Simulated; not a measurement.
# Nd2Mg4, PBE0: a self-consistent calculation at fixed positions

Program: an electronic-structure code (development build), plane waves with its own PAW datasets. The cell matches entry 1523878 of the Crystallography Open Database, at 1.031 times its volume per atom.

## Input

Lengths are in Å, energies in eV and positions fractional. Keys for the starting density, mixing and convergence are left out.

```yaml
crystal:
  lattice:
    - [0.0, 4.37483889, 4.37483889]
    - [4.37483889, 0.0, 4.37483889]
    - [4.37483889, 4.37483889, 0.0]
  atoms:
    - { symbol: Nd, position: [0.0, 0.0, 0.0], spin: 3.0 }
    - { symbol: Nd, position: [0.25, 0.25, 0.25], spin: -3.0 }
    - { symbol: Mg, position: [0.625, 0.625, 0.625] }
    - { symbol: Mg, position: [0.125, 0.625, 0.625] }
    - { symbol: Mg, position: [0.625, 0.625, 0.125] }
    - { symbol: Mg, position: [0.625, 0.125, 0.625] }
kpoints:
  mp_grid: { grid: [2, 2, 2], shift: [0, 0, 0] }
magnetization:
  spin_polarized: true
scf:
  occupations: { method: fermi_dirac }
hamiltonian:
  pseudopotentials: { kind: paw }
  xc: pbe0
basis:
  ecutwfc: 420
```

## Result

The hybrid ran on the mesh above. Its free energy and density were then corrected to a 4×4×4 mesh, by adding the change that a PBE run showed between the two meshes.

- Free energy: -22362.7286 eV per cell, -3727.1214 eV per atom (its zero depends on the PAW datasets)
- Valence electrons: 68
- Spin: collinear
- Total spin moment of the cell: about 0.0 μB

Electrons near each atom are the smooth valence density's integral over a sphere (radii in Å: Nd 1.40, Mg 1.40). The spheres may overlap, only waves up to 11 Å⁻¹ are summed, and the values aren't ionic charges. The spin moments are the program's own, from other spheres that don't overlap.

| Atom | Electrons | Spin moment, μB |
|---|---|---|
| Nd 1 | 11.35 | 3.17 |
| Nd 2 | 11.34 | -3.17 |
| Mg 3 | 8.90 | 0.00 |
| Mg 4 | 8.90 | 0.00 |
| Mg 5 | 8.90 | 0.00 |
| Mg 6 | 8.90 | 0.00 |

Long-wave Fourier components of the smooth valence density, as its integral over the cell times exp(-iG·r), in electrons:

| h k l | d, Å | Re | Im |
|---|---|---|---|
| 0 0 1 | 5.052 | -1.97 | 1.97 |
| 0 1 0 | 5.052 | -1.97 | 1.98 |
| 1 0 0 | 5.052 | -1.97 | 1.97 |
| 1 1 1 | 5.052 | -1.97 | -1.97 |
| 0 1 -1 | 3.094 | 13.2 | 0.00 |
| 1 0 -1 | 3.094 | 13.2 | 0.00 |
| 1 1 2 | 3.094 | 13.2 | 0.00 |
| 1 -1 0 | 3.094 | 13.2 | 0.00 |
| 1 2 1 | 3.094 | 13.2 | 0.00 |
| 2 1 1 | 3.094 | 13.2 | 0.00 |
| 0 1 2 | 2.638 | 14.9 | 14.9 |
| 0 2 1 | 2.638 | 14.9 | 14.9 |
| 1 0 2 | 2.638 | 14.9 | 14.9 |
| 1 1 -1 | 2.638 | 14.9 | -14.9 |

This state isn't known to be the ground state. A hybrid can settle in a wrong state on a partly filled d or f shell, so these values are doubtful.
